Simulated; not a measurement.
# SnK, PBE with spin-orbit coupling: a self-consistent calculation at fixed positions

Program: an electronic-structure code (development build), plane waves with its own PAW datasets. The cell is a known structure type with other elements put in, then strained and with its atoms displaced. It was generated, and needn't be a real material.

## Input

Lengths are in Å, energies in eV and positions fractional. Keys for the starting density, mixing and convergence are left out.

```yaml
crystal:
  lattice:
    - [1.974053, 3.327252, 0.041837]
    - [-1.955855, 3.316745, 0.054094]
    - [-0.020935, -2.147479, 4.624237]
  atoms:
    - { symbol: Sn, position: [0.505042, 0.517338, 0.513278] }
    - { symbol: K, position: [0.992503, 0.007197, 0.003756] }
kpoints:
  mp_grid: { grid: [5, 6, 4], shift: [0.5, 0.0, 0.0] }
magnetization:
  noncollinear: true
  spin_orbit: true
scf:
  occupations: { method: fermi_dirac }
hamiltonian:
  pseudopotentials: { kind: paw_fr }
  xc: pbe
basis:
  ecutwfc: 420
```

## Result

- Free energy: -7563.3020 eV per cell, -3781.6510 eV per atom (its zero depends on the PAW datasets)
- Energy extrapolated to zero smearing: -7563.2670 eV per cell
- Valence electrons: 23
- k-points at the start of the run: 62
- Spin: spinor wavefunctions, with every site's spin moment under 0.01 μB

Electrons near each atom are the smooth valence density's integral over a sphere (radii in Å: Sn 1.40, K 1.40). The spheres may overlap, only waves up to 11 Å⁻¹ are summed, and the values aren't ionic charges.

| Atom | Electrons |
|---|---|
| Sn 1 | 12.17 |
| K 2 | 7.97 |

Long-wave Fourier components of the smooth valence density, as its integral over the cell times exp(-iG·r), in electrons:

| h k l | d, Å | Re | Im |
|---|---|---|---|
| 0 0 1 | 4.655 | -4.06 | 0.74 |
| 1 0 0 | 3.302 | -3.35 | 0.54 |
| 0 1 0 | 3.295 | -3.30 | 0.71 |
| 1 1 -1 | 3.210 | -3.26 | 0.63 |
| 1 0 -1 | 3.039 | 13.3 | 0.79 |
| 1 1 0 | 3.033 | 13.2 | -1.15 |
| 0 1 -1 | 3.014 | 13.2 | -0.31 |
| 0 1 1 | 2.451 | 10.5 | -1.55 |
| 1 0 1 | 2.443 | 10.6 | -0.67 |
| 1 1 -2 | 2.372 | 10.3 | 0.36 |
| 0 0 2 | 2.327 | 9.86 | -1.21 |
| 1 1 1 | 2.168 | -2.14 | 1.20 |
| 1 0 -2 | 2.146 | -2.24 | -0.45 |
| 0 1 -2 | 2.130 | -2.25 | -0.32 |

This state isn't known to be the ground state.
